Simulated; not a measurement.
# Cs2Cr2Cl6, PBE +U: a self-consistent calculation at fixed positions

Program: an electronic-structure code (development build), plane waves with its own PAW datasets. The cell is strained, with displaced atoms. It was generated, and needn't be a real material.

## Input

Lengths are in Å, energies in eV and positions fractional. Keys for the starting density, mixing and convergence are left out.

```yaml
crystal:
  lattice:
    - [3.544363, 6.213982, -0.015061]
    - [-3.54776, 6.215943, -0.00984]
    - [-0.004478, -0.012332, 6.122209]
  atoms:
    - { symbol: Cs, position: [0.334973, 0.326627, 0.74498] }
    - { symbol: Cs, position: [0.667511, 0.668598, 0.26011] }
    - { symbol: Cr, position: [0.005118, 0.994287, 0.016058], spin: 0.62 }
    - { symbol: Cr, position: [0.004748, 0.015849, 0.520292], spin: -0.62 }
    - { symbol: Cl, position: [0.159226, 0.699084, 0.292568] }
    - { symbol: Cl, position: [0.309159, 0.856522, 0.778074] }
    - { symbol: Cl, position: [0.16722, 0.145643, 0.287009] }
    - { symbol: Cl, position: [0.862927, 0.278558, 0.800457] }
    - { symbol: Cl, position: [0.688006, 0.154388, 0.272097] }
    - { symbol: Cl, position: [0.841299, 0.845787, 0.771996] }
kpoints:
  mp_grid: { grid: [3, 3, 3], shift: [0.0, 0.5, 0.0] }
magnetization:
  spin_polarized: true
scf:
  occupations: { method: methfessel_paxton, width: 0.0486 }
  lower_state_search: "off"
hamiltonian:
  pseudopotentials: { kind: paw }
  xc: pbe
  hubbard:
    projectors: atomic
    sites: [{ species: Cr, l: d, u: 7.55, j: 0.97 }]
    double_counting: amf
basis:
  ecutwfc: 420
```

## Result

- Free energy: -24596.8940 eV per cell, -2459.6894 eV per atom (its zero depends on the PAW datasets)
- Valence electrons: 88
- Spin: collinear, with every site's spin moment under 0.01 μB

Electrons near each atom are the smooth valence density's integral over a sphere (radii in Å: Cs 1.40, Cr 1.40, Cl 1.28). The spheres may overlap, only waves up to 11 Å⁻¹ are summed, and the values aren't ionic charges.

| Atom | Electrons |
|---|---|
| Cs 1 | 6.69 |
| Cs 2 | 6.69 |
| Cr 3 | 13.28 |
| Cr 4 | 13.22 |
| Cl 5 | 6.29 |
| Cl 6 | 6.33 |
| Cl 7 | 6.33 |
| Cl 8 | 6.40 |
| Cl 9 | 6.29 |
| Cl 10 | 6.29 |

Long-wave Fourier components of the smooth valence density, as its integral over the cell times exp(-iG·r), in electrons:

| h k l | d, Å | Re | Im |
|---|---|---|---|
| 1 1 0 | 6.215 | 27.0 | -1.71 |
| 0 1 0 | 6.161 | 29.7 | -1.12 |
| 1 0 0 | 6.159 | 27.0 | -1.43 |
| 0 0 1 | 6.122 | -0.65 | 0.30 |
| 1 1 -1 | 4.370 | 2.47 | -0.19 |
| 1 1 1 | 4.353 | -0.85 | -0.43 |
| 1 0 -1 | 4.349 | -1.53 | 1.21 |
| 0 1 -1 | 4.344 | -2.00 | 0.11 |
| 0 1 1 | 4.341 | 2.58 | 2.55 |
| 1 0 1 | 4.335 | 2.14 | 3.41 |
| 1 2 0 | 3.578 | 20.6 | -3.09 |
| 2 1 0 | 3.577 | 19.8 | -2.17 |
| 1 -1 0 | 3.546 | 20.7 | 0.14 |
| 2 2 0 | 3.107 | 5.76 | -2.29 |

This state isn't known to be the ground state.
